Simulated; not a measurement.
# Ce3P2O8, PBEsol: a self-consistent calculation at fixed positions

Program: an electronic-structure code (development build), plane waves with its own PAW datasets. The cell is a known structure type with other elements put in, then strained and with its atoms displaced. It was generated, and needn't be a real material.

## Input

Lengths are in Å, energies in eV and positions fractional. Keys for the starting density, mixing and convergence are left out.

```yaml
crystal:
  lattice:
    - [2.738102, 4.88192, -0.055457]
    - [-2.653434, 4.833037, 0.087278]
    - [-0.202942, -3.21583, 6.477071]
  atoms:
    - { symbol: Ce, position: [0.006672, 0.999651, 0.008063] }
    - { symbol: Ce, position: [0.744052, 0.824309, 0.37145] }
    - { symbol: Ce, position: [0.197136, 0.191386, 0.611713] }
    - { symbol: P, position: [0.603972, 0.562232, 0.767659] }
    - { symbol: P, position: [0.40805, 0.421384, 0.2467] }
    - { symbol: O, position: [0.686575, 0.631399, 0.004227] }
    - { symbol: O, position: [0.339645, 0.306555, 0.011049] }
    - { symbol: O, position: [0.740958, 0.265705, 0.716888] }
    - { symbol: O, position: [0.723164, 0.71409, 0.711135] }
    - { symbol: O, position: [0.238651, 0.724369, 0.723548] }
    - { symbol: O, position: [0.242991, 0.75501, 0.275917] }
    - { symbol: O, position: [0.721582, 0.26532, 0.292744] }
    - { symbol: O, position: [0.266508, 0.266963, 0.287777] }
kpoints:
  mp_grid: { grid: [4, 4, 3], shift: [0.0, 0.0, 0.5] }
magnetization:
  spin_polarized: false
scf:
  occupations: { method: methfessel_paxton, width: 0.2371 }
  lower_state_search: "off"
hamiltonian:
  pseudopotentials: { kind: paw }
  xc: pbesol
basis:
  ecutwfc: 420
```

## Result

- Free energy: -25429.7081 eV per cell, -1956.1314 eV per atom (its zero depends on the PAW datasets)
- Energy extrapolated to zero smearing: -25429.7101 eV per cell
- Valence electrons: 94
- k-points at the start of the run: 26
- Spin: not polarised

Electrons near each atom are the smooth valence density's integral over a sphere (radii in Å: Ce 1.40, P 1.39, O 0.95). The spheres may overlap, only waves up to 11 Å⁻¹ are summed, and the values aren't ionic charges.

| Atom | Electrons |
|---|---|
| Ce 1 | 9.38 |
| Ce 2 | 9.45 |
| Ce 3 | 9.40 |
| P 4 | 10.31 |
| P 5 | 10.21 |
| O 6 | 5.89 |
| O 7 | 5.87 |
| O 8 | 6.10 |
| O 9 | 5.86 |
| O 10 | 5.74 |
| O 11 | 5.90 |
| O 12 | 6.00 |
| O 13 | 5.85 |

Long-wave Fourier components of the smooth valence density, as its integral over the cell times exp(-iG·r), in electrons:

| h k l | d, Å | Re | Im |
|---|---|---|---|
| 0 0 1 | 6.481 | 0.24 | -1.72 |
| 1 1 -1 | 4.704 | -3.43 | -1.15 |
| 0 1 0 | 4.597 | -0.36 | -1.78 |
| 1 0 0 | 4.565 | -2.02 | 0.50 |
| 1 1 0 | 4.358 | 3.08 | -2.00 |
| 1 0 -1 | 4.340 | 4.86 | -2.50 |
| 0 1 -1 | 4.133 | 1.39 | 2.97 |
| 0 1 1 | 3.457 | -6.28 | -1.92 |
| 1 1 -2 | 3.423 | -4.71 | -1.79 |
| 1 0 1 | 3.324 | -4.35 | 1.47 |
| 0 0 2 | 3.240 | -13.4 | -0.62 |
| 1 0 -2 | 3.074 | 11.5 | 1.95 |
| 1 1 1 | 3.046 | 13.1 | 1.16 |
| 0 1 -2 | 2.918 | 9.47 | -2.52 |

This state isn't known to be the ground state.
